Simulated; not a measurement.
# NiPHoYbCoGa5, r2SCAN: a self-consistent calculation at fixed positions

Program: an electronic-structure code (development build), plane waves with its own PAW datasets. The cell is a stack of two films. It was generated, and needn't be a real material.

## Input

Lengths are in Å, energies in eV and positions fractional. Keys for the starting density, mixing and convergence are left out.

```yaml
crystal:
  lattice:
    - [4.259003, 0.039494, 0.035167]
    - [0.059631, 6.613668, -0.152751]
    - [0.060671, -0.174534, 7.307127]
  atoms:
    - { symbol: Ni, position: [0.668737, 0.117198, 0.122617] }
    - { symbol: P, position: [0.169019, 0.870115, 0.125696] }
    - { symbol: Ho, position: [0.188117, 0.371759, 0.141333] }
    - { symbol: Yb, position: [0.063315, 0.153085, 0.792924] }
    - { symbol: Co, position: [0.07709, 0.651275, 0.793986] }
    - { symbol: Ga, position: [0.557016, 0.159787, 0.480774] }
    - { symbol: Ga, position: [0.061947, 0.46092, 0.482905] }
    - { symbol: Ga, position: [0.564009, 0.451792, 0.801668] }
    - { symbol: Ga, position: [0.0831, 0.847703, 0.482682] }
    - { symbol: Ga, position: [0.598782, 0.868371, 0.804602] }
kpoints:
  mp_grid: { grid: [4, 3, 3], shift: [0.5, 0.5, 0.0] }
magnetization:
  spin_polarized: false
scf:
  occupations: { method: fermi_dirac }
  lower_state_search: standard
hamiltonian:
  pseudopotentials: { kind: paw }
  xc: r2scan
basis:
  ecutwfc: 500
```

## Result

- Free energy: -55821.6597 eV per cell, -5582.1660 eV per atom (its zero depends on the PAW datasets)
- Energy extrapolated to zero smearing: -55821.3609 eV per cell
- Valence electrons: 150
- k-points at the start of the run: 18
- Spin: not polarised

Electrons near each atom are the smooth valence density's integral over a sphere (radii in Å: Ni 1.38, P 1.39, Ho 1.40, Yb 1.40, Co 1.39, Ga 1.40). The spheres may overlap, only waves up to 11 Å⁻¹ are summed, and the values aren't ionic charges.

| Atom | Electrons |
|---|---|
| Ni 1 | 17.47 |
| P 2 | 4.19 |
| Ho 3 | 19.02 |
| Yb 4 | 22.16 |
| Co 5 | 16.63 |
| Ga 6 | 11.85 |
| Ga 7 | 12.09 |
| Ga 8 | 12.09 |
| Ga 9 | 11.88 |
| Ga 10 | 12.02 |

Long-wave Fourier components of the smooth valence density, as its integral over the cell times exp(-iG·r), in electrons:

| h k l | d, Å | Re | Im |
|---|---|---|---|
| 0 0 1 | 7.300 | 9.58 | 25.8 |
| 0 1 0 | 6.607 | 3.95 | -24.9 |
| 0 1 -1 | 5.018 | 17.2 | -9.17 |
| 0 1 1 | 4.788 | -15.2 | -11.4 |
| 1 0 0 | 4.258 | 21.5 | -13.7 |
| 1 0 1 | 3.706 | -7.39 | 14.2 |
| 1 0 -1 | 3.651 | -6.92 | -6.69 |
| 0 0 2 | 3.650 | -16.7 | 3.52 |
| 1 1 0 | 3.610 | -9.22 | 27.6 |
| 1 -1 0 | 3.549 | -14.3 | 13.0 |
| 0 2 0 | 3.304 | -1.48 | -6.69 |
| 0 1 -2 | 3.261 | 22.2 | 1.42 |
| 1 1 -1 | 3.251 | -22.8 | -12.5 |
| 1 -1 1 | 3.243 | 14.9 | 36.9 |

This state isn't known to be the ground state.
